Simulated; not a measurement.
# SeCs2Cl4O2, PBE: a self-consistent calculation at fixed positions

Program: an electronic-structure code (development build), plane waves with its own PAW datasets. The cell is a known structure type with other elements put in, at an estimated volume. It was generated, and needn't be a real material.

## Input

Lengths are in Å, energies in eV and positions fractional. Keys for the starting density, mixing and convergence are left out.

```yaml
crystal:
  lattice:
    - [5.941218, 3.878504, 0.0]
    - [5.941218, -3.878504, 0.0]
    - [0.789464, 0.0, -5.721658]
  atoms:
    - { symbol: Se, position: [0.5, 0.5, 0.0] }
    - { symbol: Cs, position: [0.84071, 0.84071, 0.30749] }
    - { symbol: Cs, position: [0.15929, 0.15929, 0.69251] }
    - { symbol: Cl, position: [0.64639, 0.14595, 0.78747] }
    - { symbol: Cl, position: [0.85405, 0.35361, 0.21253] }
    - { symbol: Cl, position: [0.35361, 0.85405, 0.21253] }
    - { symbol: Cl, position: [0.14595, 0.64639, 0.78747] }
    - { symbol: O, position: [0.3844, 0.3844, 0.2271] }
    - { symbol: O, position: [0.6156, 0.6156, 0.7729] }
kpoints:
  mp_grid: { grid: [3, 3, 3], shift: [0.5, 0.5, 0.5] }
magnetization:
  spin_polarized: false
scf:
  occupations: { method: fermi_dirac, width: 0.0103 }
  lower_state_search: "off"
hamiltonian:
  pseudopotentials: { kind: paw }
  xc: pbe
basis:
  ecutwfc: 420
```

## Result

- Free energy: -22266.3000 eV per cell, -2474.0333 eV per atom (its zero depends on the PAW datasets)
- Energy extrapolated to zero smearing: -22266.3000 eV per cell
- Valence electrons: 74
- k-points at the start of the run: 10
- Spin: not polarised

Electrons near each atom are the smooth valence density's integral over a sphere (radii in Å: Se 1.40, Cs 1.40, Cl 1.28, O 0.95). The spheres may overlap, only waves up to 11 Å⁻¹ are summed, and the values aren't ionic charges.

| Atom | Electrons |
|---|---|
| Se 1 | 15.46 |
| Cs 2 | 6.68 |
| Cs 3 | 6.68 |
| Cl 4 | 6.11 |
| Cl 5 | 6.11 |
| Cl 6 | 6.11 |
| Cl 7 | 6.11 |
| O 8 | 5.49 |
| O 9 | 5.49 |

Long-wave Fourier components of the smooth valence density, as its integral over the cell times exp(-iG·r), in electrons:

| h k l | d, Å | Re | Im |
|---|---|---|---|
| 0 1 0 | 6.477 | -15.3 | 0.00 |
| 1 0 0 | 6.477 | -15.3 | 0.00 |
| 1 1 0 | 5.886 | 16.1 | 0.00 |
| 0 0 1 | 5.722 | 16.4 | 0.00 |
| 0 1 1 | 4.458 | -14.4 | 0.00 |
| 1 0 1 | 4.458 | -14.4 | 0.00 |
| 1 1 1 | 4.415 | 15.4 | 0.00 |
| 0 1 -1 | 4.137 | -16.2 | 0.00 |
| 1 0 -1 | 4.137 | -16.2 | 0.00 |
| 1 -1 0 | 3.878 | 12.3 | 0.00 |
| 1 1 -1 | 3.848 | 14.3 | 0.00 |
| 2 1 0 | 3.501 | -13.7 | 0.00 |
| 1 2 0 | 3.501 | -13.7 | 0.00 |
| 0 2 0 | 3.239 | 5.14 | 0.00 |

This state isn't known to be the ground state.
